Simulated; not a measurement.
# TlAlF4, r2SCAN: a self-consistent calculation at fixed positions

Program: an electronic-structure code (development build), plane waves with its own PAW datasets. The cell is a known structure type with other elements put in, at an estimated volume, with no exact symmetry. It was generated, and needn't be a real material.

## Input

Lengths are in Å, energies in eV and positions fractional. Keys for the starting density, mixing and convergence are left out.

```yaml
crystal:
  lattice:
    - [3.44600333, -0.0043325, 0.00698998]
    - [-0.0043325, 3.46218862, 0.01814822]
    - [0.01233462, 0.03202331, 6.1314534]
  atoms:
    - { symbol: Tl, position: [0.004961, 0.939999, 0.941064] }
    - { symbol: Al, position: [0.54587, 0.504986, 0.52124] }
    - { symbol: F, position: [0.475004, 0.034408, 0.52198] }
    - { symbol: F, position: [0.955064, 0.513568, 0.511376] }
    - { symbol: F, position: [0.461597, 0.499825, 0.201227] }
    - { symbol: F, position: [0.448691, 0.499129, 0.772182] }
kpoints:
  mp_grid: { grid: [5, 5, 3], shift: [0.0, 0.5, 0.5] }
magnetization:
  spin_polarized: false
scf:
  occupations: { method: fermi_dirac }
  lower_state_search: "off"
hamiltonian:
  pseudopotentials: { kind: paw }
  xc: r2scan
basis:
  ecutwfc: 500
```

## Result

- Free energy: -15242.4645 eV per cell, -2540.4108 eV per atom (its zero depends on the PAW datasets)
- Energy extrapolated to zero smearing: -15242.4645 eV per cell
- Valence electrons: 44
- k-points at the start of the run: 38
- Spin: not polarised

Electrons near each atom are the smooth valence density's integral over a sphere (radii in Å: Tl 1.40, Al 1.40, F 0.96). The spheres may overlap, only waves up to 11 Å⁻¹ are summed, and the values aren't ionic charges.

| Atom | Electrons |
|---|---|
| Tl 1 | 11.20 |
| Al 2 | 7.80 |
| F 3 | 6.92 |
| F 4 | 6.99 |
| F 5 | 6.73 |
| F 6 | 6.92 |

Long-wave Fourier components of the smooth valence density, as the integral over the cell of the density times exp(-iG·r), in electrons:

| h k l | d, Å | Re | Im |
|---|---|---|---|
| 0 0 1 | 6.131 | -1.96 | 5.73 |
| 0 1 0 | 3.462 | -5.23 | 2.06 |
| 1 0 0 | 3.446 | -4.23 | -2.50 |
| 0 0 2 | 3.066 | 6.57 | 0.61 |
| 0 1 1 | 3.028 | 3.46 | 5.55 |
| 1 0 1 | 3.009 | 5.15 | 0.36 |
| 0 1 -1 | 3.001 | 4.95 | 0.62 |
| 1 0 -1 | 2.999 | 4.09 | -3.69 |
| 1 -1 0 | 2.445 | 5.35 | -3.11 |
| 1 1 0 | 2.439 | 4.85 | 3.79 |
| 0 1 2 | 2.307 | 9.96 | 4.79 |
| 1 0 2 | 2.295 | 11.4 | 8.30 |
| 1 0 -2 | 2.286 | 11.6 | -2.46 |
| 0 1 -2 | 2.283 | 12.7 | -3.22 |

This state isn't known to be the ground state.
